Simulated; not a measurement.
# Sr2Se2Cu2F2, PBE with spin-orbit coupling: a self-consistent calculation at fixed positions

Program: an electronic-structure code (development build), plane waves with its own PAW datasets. The cell is a known structure type with other elements put in, at an estimated volume. It was generated, and needn't be a real material.

## Input

Lengths are in Å, energies in eV and positions fractional. Keys for the starting density, mixing and convergence are left out.

```yaml
crystal:
  lattice:
    - [4.051474, 0.0, 0.0]
    - [0.0, 4.051474, 0.0]
    - [0.0, 0.0, 8.867975]
  atoms:
    - { symbol: Sr, position: [0.25, 0.25, 0.1677] }
    - { symbol: Sr, position: [0.75, 0.75, 0.8323] }
    - { symbol: Se, position: [0.25, 0.25, 0.6648] }
    - { symbol: Se, position: [0.75, 0.75, 0.3352] }
    - { symbol: Cu, position: [0.25, 0.75, 0.0], spin: 1, spin_axis: [0.0, 0.0, 1.0] }
    - { symbol: Cu, position: [0.75, 0.25, 0.0], spin: 1, spin_axis: [0.0, 0.0, 1.0] }
    - { symbol: F, position: [0.25, 0.75, 0.5] }
    - { symbol: F, position: [0.75, 0.25, 0.5] }
kpoints:
  mp_grid: { grid: [5, 5, 2], shift: [0.5, 0.5, 0.0] }
magnetization:
  noncollinear: true
  spin_orbit: true
scf:
  occupations: { method: fermi_dirac }
hamiltonian:
  pseudopotentials: { kind: paw_fr }
  xc: pbe
basis:
  ecutwfc: 420
```

## Result

- Free energy: -32889.2445 eV per cell, -4111.1556 eV per atom (its zero depends on the PAW datasets)
- Energy extrapolated to zero smearing: -32889.0919 eV per cell
- Valence electrons: 104
- k-points at the start of the run: 12
- Spin: spinor wavefunctions, with every site's spin moment under 0.01 μB

Electrons near each atom are the smooth valence density's integral over a sphere (radii in Å: Sr 1.40, Se 1.40, Cu 1.40, F 0.96). The spheres may overlap, only waves up to 11 Å⁻¹ are summed, and the values aren't ionic charges.

| Atom | Electrons |
|---|---|
| Sr 1 | 8.40 |
| Sr 2 | 8.40 |
| Se 3 | 14.66 |
| Se 4 | 14.66 |
| Cu 5 | 18.66 |
| Cu 6 | 18.66 |
| F 7 | 6.57 |
| F 8 | 6.57 |

Long-wave Fourier components of the smooth valence density, as its integral over the cell times exp(-iG·r), in electrons:

| h k l | d, Å | Re | Im |
|---|---|---|---|
| 0 0 1 | 8.868 | 16.3 | 0.00 |
| 0 0 2 | 4.434 | 26.4 | 0.00 |
| 0 1 1 | 3.685 | 11.0 | 0.00 |
| 0 1 -1 | 3.685 | -11.0 | 0.00 |
| 1 0 1 | 3.685 | 11.0 | 0.00 |
| 1 0 -1 | 3.685 | -11.0 | 0.00 |
| 0 1 2 | 2.991 | -26.8 | 0.00 |
| 0 1 -2 | 2.991 | 26.8 | 0.00 |
| 1 0 2 | 2.991 | -26.8 | 0.00 |
| 1 0 -2 | 2.991 | 26.8 | 0.00 |
| 0 0 3 | 2.956 | 30.4 | 0.00 |
| 1 1 0 | 2.865 | 9.54 | 0.00 |
| 1 -1 0 | 2.865 | -9.54 | 0.00 |
| 1 1 1 | 2.726 | 23.6 | 0.00 |

A later search on this cell and these settings reached a state 1.6 meV per atom lower, so the state above isn't the ground state.
